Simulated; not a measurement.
# TiCoSn, a composed functional: a self-consistent calculation at fixed positions

Program: an electronic-structure code (development build), plane waves with its own PAW datasets. The cell matches entry 1540334 of the Crystallography Open Database, at 1.028 times its volume per atom.

## Input

Lengths are in Å, energies in eV and positions fractional. Keys for the starting density, mixing and convergence are left out.

```yaml
crystal:
  lattice:
    - [0.0, 3.032136, 3.032136]
    - [3.032136, 0.0, 3.032136]
    - [3.032136, 3.032136, 0.0]
  atoms:
    - { symbol: Ti, position: [0.25, 0.25, 0.25] }
    - { symbol: Co, position: [0.0, 0.0, 0.0] }
    - { symbol: Sn, position: [0.5, 0.5, 0.5] }
kpoints:
  mp_grid: { grid: [3, 3, 3], shift: [0, 0, 0] }
magnetization:
  spin_polarized: false
scf:
  occupations: { method: fermi_dirac }
hamiltonian:
  pseudopotentials: { kind: paw }
  xc:
    exchange: pbe
    correlation: pbe
    exx: { coeff: 0.39, omega: 0.203 }
basis:
  ecutwfc: 420
```

## Result

The hybrid ran on the mesh above. Its free energy and density were then corrected to a 5×5×5 mesh, by adding the change that a PBE run showed between the two meshes.

- Free energy: -13650.3087 eV per cell, -4550.1029 eV per atom (its zero depends on the PAW datasets)
- Valence electrons: 43
- k-points at the start of the run: 4
- Spin: not polarised

Electrons near each atom are the smooth valence density's integral over a sphere (radii in Å: Ti 1.40, Co 1.39, Sn 1.40). The spheres may overlap, only waves up to 11 Å⁻¹ are summed, and the values aren't ionic charges.

| Atom | Electrons |
|---|---|
| Ti 1 | 11.05 |
| Co 2 | 16.53 |
| Sn 3 | 12.51 |

Long-wave Fourier components of the smooth valence density, as its integral over the cell times exp(-iG·r), in electrons:

| h k l | d, Å | Re | Im |
|---|---|---|---|
| 0 1 0 | 3.501 | 4.34 | -8.01 |
| 1 0 0 | 3.501 | 4.34 | -8.01 |
| 1 1 1 | 3.501 | 4.34 | 8.01 |
| 0 0 1 | 3.501 | 4.34 | -8.01 |
| 0 1 1 | 3.032 | 13.7 | 0.00 |
| 1 0 1 | 3.032 | 13.7 | 0.00 |
| 1 1 0 | 3.032 | 13.7 | 0.00 |
| 0 1 -1 | 2.144 | 21.0 | 0.00 |
| 1 0 -1 | 2.144 | 21.0 | 0.00 |
| 1 1 2 | 2.144 | 21.0 | 0.00 |
| 1 2 1 | 2.144 | 21.0 | 0.00 |
| 1 -1 0 | 2.144 | 21.0 | 0.00 |
| 2 1 1 | 2.144 | 21.0 | 0.00 |
| 2 2 1 | 1.828 | 4.24 | -4.17 |

A later search on this cell and these settings reached a state 238 meV per atom lower, so the state above isn't the ground state.
